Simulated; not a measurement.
# Ca4Sb4In4, a composed functional: a self-consistent calculation at fixed positions

Program: an electronic-structure code (development build), plane waves with its own PAW datasets. The cell is a known structure type with other elements put in, at an estimated volume, with no exact symmetry. It was generated, and needn't be a real material.

## Input

Lengths are in Å, energies in eV and positions fractional. Keys for the starting density, mixing and convergence are left out.

```yaml
crystal:
  lattice:
    - [8.10065477, -0.01265352, 0.00578168]
    - [-0.00753466, 4.84662807, 0.00496762]
    - [0.00629631, 0.00908463, 8.76600891]
  atoms:
    - { symbol: Ca, position: [0.024013, 0.285569, 0.685645] }
    - { symbol: Ca, position: [0.468396, 0.734281, 0.233153] }
    - { symbol: Ca, position: [0.524199, 0.26491, 0.775205] }
    - { symbol: Ca, position: [0.954779, 0.700747, 0.292754] }
    - { symbol: Sb, position: [0.249495, 0.262254, 0.391008] }
    - { symbol: Sb, position: [0.216911, 0.765612, 0.90136] }
    - { symbol: Sb, position: [0.785938, 0.23316, 0.113253] }
    - { symbol: Sb, position: [0.722853, 0.746578, 0.600119] }
    - { symbol: In, position: [0.133551, 0.248287, 0.069064] }
    - { symbol: In, position: [0.352475, 0.70514, 0.586831] }
    - { symbol: In, position: [0.636198, 0.295126, 0.444536] }
    - { symbol: In, position: [0.847857, 0.836981, 0.987394] }
kpoints:
  mp_grid: { grid: [3, 4, 2], shift: [0.5, 0.0, 0.0] }
magnetization:
  spin_polarized: false
scf:
  occupations: { method: fermi_dirac }
  lower_state_search: "off"
hamiltonian:
  pseudopotentials: { kind: paw }
  xc:
    exchange: { pbe: { weight: 1.0, kappa: 1.221, mu: 0.1289 } }
    correlation: pbe
basis:
  ecutwfc: 420
```

## Result

- Free energy: -54888.8984 eV per cell, -4574.0749 eV per atom (its zero depends on the PAW datasets)
- Energy extrapolated to zero smearing: -54888.7836 eV per cell
- Valence electrons: 152
- k-points at the start of the run: 14
- Spin: not polarised

Electrons near each atom are the smooth valence density's integral over a sphere (radii in Å: Ca 1.40, Sb 1.40, In 1.40). The spheres may overlap, only waves up to 11 Å⁻¹ are summed, and the values aren't ionic charges.

| Atom | Electrons |
|---|---|
| Ca 1 | 8.36 |
| Ca 2 | 8.38 |
| Ca 3 | 8.41 |
| Ca 4 | 8.48 |
| Sb 5 | 13.15 |
| Sb 6 | 13.12 |
| Sb 7 | 13.41 |
| Sb 8 | 13.17 |
| In 9 | 11.55 |
| In 10 | 11.53 |
| In 11 | 11.58 |
| In 12 | 11.80 |

Long-wave Fourier components of the smooth valence density, as its integral over the cell times exp(-iG·r), in electrons:

| h k l | d, Å | Re | Im |
|---|---|---|---|
| 0 0 1 | 8.766 | -2.49 | -4.07 |
| 1 0 0 | 8.101 | 3.34 | 0.83 |
| 1 0 1 | 5.954 | 28.0 | -5.28 |
| 1 0 -1 | 5.945 | 20.6 | 5.53 |
| 0 1 0 | 4.847 | -4.53 | -1.58 |
| 0 0 2 | 4.383 | 14.1 | -9.25 |
| 0 1 1 | 4.245 | 0.14 | 1.97 |
| 0 1 -1 | 4.238 | 27.0 | 0.24 |
| 1 -1 0 | 4.165 | 4.97 | 7.96 |
| 1 1 0 | 4.153 | 4.05 | 0.93 |
| 2 0 0 | 4.050 | -24.1 | -1.84 |
| 1 0 2 | 3.857 | 26.2 | 0.02 |
| 1 0 -2 | 3.853 | -15.9 | 7.00 |
| 1 -1 -1 | 3.763 | -8.37 | 5.73 |

This state isn't known to be the ground state.
